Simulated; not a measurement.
# Be17O18, r2SCAN: a self-consistent calculation at fixed positions

Program: an electronic-structure code (development build), plane waves with its own PAW datasets. The cell is a crystal's, with a point defect. It was generated, and needn't be a real material.

## Input

Lengths are in Å, energies in eV and positions fractional. Keys for the starting density, mixing and convergence are left out.

```yaml
crystal:
  lattice:
    - [8.02233359, 0.0, 0.0]
    - [-4.0111668, 6.94754469, 0.0]
    - [0.0, 0.0, 4.31868958]
  atoms:
    - { symbol: Be, position: [0.111111111, 0.222222222, 0.0] }
    - { symbol: Be, position: [0.111111111, 0.555555556, 0.0] }
    - { symbol: Be, position: [0.444444444, 0.888888889, 0.0] }
    - { symbol: Be, position: [0.444444444, 0.222222222, 0.0] }
    - { symbol: Be, position: [0.444444444, 0.555555556, 0.0] }
    - { symbol: Be, position: [0.777777778, 0.888888889, 0.0] }
    - { symbol: Be, position: [0.777777778, 0.222222222, 0.0] }
    - { symbol: Be, position: [0.777777778, 0.555555556, 0.0] }
    - { symbol: Be, position: [0.222222222, 0.777777778, 0.5] }
    - { symbol: Be, position: [0.222222222, 0.111111111, 0.5] }
    - { symbol: Be, position: [0.222222222, 0.444444444, 0.5] }
    - { symbol: Be, position: [0.555555556, 0.777777778, 0.5] }
    - { symbol: Be, position: [0.555555556, 0.111111111, 0.5] }
    - { symbol: Be, position: [0.555555556, 0.444444444, 0.5] }
    - { symbol: Be, position: [0.888888889, 0.777777778, 0.5] }
    - { symbol: Be, position: [0.888888889, 0.111111111, 0.5] }
    - { symbol: Be, position: [0.888888889, 0.444444444, 0.5] }
    - { symbol: O, position: [0.111111111, 0.888888889, 0.379], spin: 0.25 }
    - { symbol: O, position: [0.111111111, 0.222222222, 0.379] }
    - { symbol: O, position: [0.111111111, 0.555555556, 0.379] }
    - { symbol: O, position: [0.444444444, 0.888888889, 0.379] }
    - { symbol: O, position: [0.444444444, 0.222222222, 0.379] }
    - { symbol: O, position: [0.444444444, 0.555555556, 0.379] }
    - { symbol: O, position: [0.777777778, 0.888888889, 0.379] }
    - { symbol: O, position: [0.777777778, 0.222222222, 0.379] }
    - { symbol: O, position: [0.777777778, 0.555555556, 0.379] }
    - { symbol: O, position: [0.222222222, 0.777777778, 0.879], spin: 0.25 }
    - { symbol: O, position: [0.222222222, 0.111111111, 0.879], spin: 0.25 }
    - { symbol: O, position: [0.222222222, 0.444444444, 0.879] }
    - { symbol: O, position: [0.555555556, 0.777777778, 0.879] }
    - { symbol: O, position: [0.555555556, 0.111111111, 0.879] }
    - { symbol: O, position: [0.555555556, 0.444444444, 0.879] }
    - { symbol: O, position: [0.888888889, 0.777777778, 0.879], spin: 0.25 }
    - { symbol: O, position: [0.888888889, 0.111111111, 0.879] }
    - { symbol: O, position: [0.888888889, 0.444444444, 0.879] }
kpoints:
  mp_grid: { grid: [3, 3, 4], shift: [0.0, 0.0, 0.5] }
magnetization:
  spin_polarized: true
scf:
  occupations: { method: gaussian, width: 0.0256 }
hamiltonian:
  pseudopotentials: { kind: paw }
  xc: r2scan
basis:
  ecutwfc: 500
total_charge: -1
```

## Result

- Free energy: -11865.0833 eV per cell, -339.0024 eV per atom (its zero depends on the PAW datasets)
- Energy extrapolated to zero smearing: -11865.0821 eV per cell
- Valence electrons: 143
- k-points at the start of the run: 8
- Spin: collinear
- Total spin moment of the cell: about 1.0 μB

Electrons near each atom are the smooth valence density's integral over a sphere (radii in Å: Be 1.31, O 0.95). The spheres may overlap, only waves up to 11 Å⁻¹ are summed, and the values aren't ionic charges. The spin moments are the program's own, from other spheres that don't overlap.

| Atom | Electrons | Spin moment, μB |
|---|---|---|
| Be 1 | 4.68 | 0.00 |
| Be 2 | 4.68 | 0.00 |
| Be 3 | 4.68 | 0.00 |
| Be 4 | 4.68 | 0.00 |
| Be 5 | 4.68 | 0.00 |
| Be 6 | 4.68 | 0.00 |
| Be 7 | 4.70 | 0.00 |
| Be 8 | 4.68 | 0.00 |
| Be 9 | 4.65 | 0.00 |
| Be 10 | 4.65 | 0.00 |
| Be 11 | 4.69 | 0.00 |
| Be 12 | 4.69 | 0.00 |
| Be 13 | 4.68 | 0.00 |
| Be 14 | 4.69 | 0.00 |
| Be 15 | 4.65 | 0.00 |
| Be 16 | 4.68 | 0.00 |
| Be 17 | 4.68 | 0.00 |
| O 18 | 5.75 | 0.43 |
| O 19 | 6.01 | 0.00 |
| O 20 | 6.01 | 0.00 |
| O 21 | 6.01 | 0.00 |
| O 22 | 6.01 | 0.00 |
| O 23 | 6.01 | 0.00 |
| O 24 | 6.01 | 0.00 |
| O 25 | 6.01 | 0.00 |
| O 26 | 6.01 | 0.00 |
| O 27 | 5.88 | 0.11 |
| O 28 | 5.88 | 0.11 |
| O 29 | 6.01 | 0.01 |
| O 30 | 6.01 | 0.01 |
| O 31 | 6.01 | 0.00 |
| O 32 | 6.01 | 0.01 |
| O 33 | 5.88 | 0.11 |
| O 34 | 6.01 | 0.00 |
| O 35 | 6.01 | 0.00 |

Long-wave Fourier components of the smooth valence density, as its integral over the cell times exp(-iG·r), in electrons:

| h k l | d, Å | Re | Im |
|---|---|---|---|
| 1 0 0 | 6.947 | -1.07 | 0.87 |
| 1 -1 0 | 6.947 | -0.22 | 1.36 |
| 0 1 0 | 6.947 | -1.07 | -0.87 |
| 0 0 1 | 4.319 | -0.74 | 0.22 |
| 1 1 0 | 4.011 | -0.97 | 0.00 |
| 2 -1 0 | 4.011 | 0.49 | 0.84 |
| 1 -2 0 | 4.011 | 0.49 | 0.84 |
| 1 0 1 | 3.668 | -0.41 | 0.47 |
| 1 0 -1 | 3.668 | -0.58 | 0.34 |
| 1 -1 1 | 3.668 | 0.00 | 0.67 |
| 1 -1 -1 | 3.668 | -0.20 | 0.59 |
| 0 1 1 | 3.668 | -0.58 | -0.34 |
| 0 1 -1 | 3.668 | -0.41 | -0.47 |
| 2 0 0 | 3.474 | -0.25 | 0.77 |

This state isn't known to be the ground state.
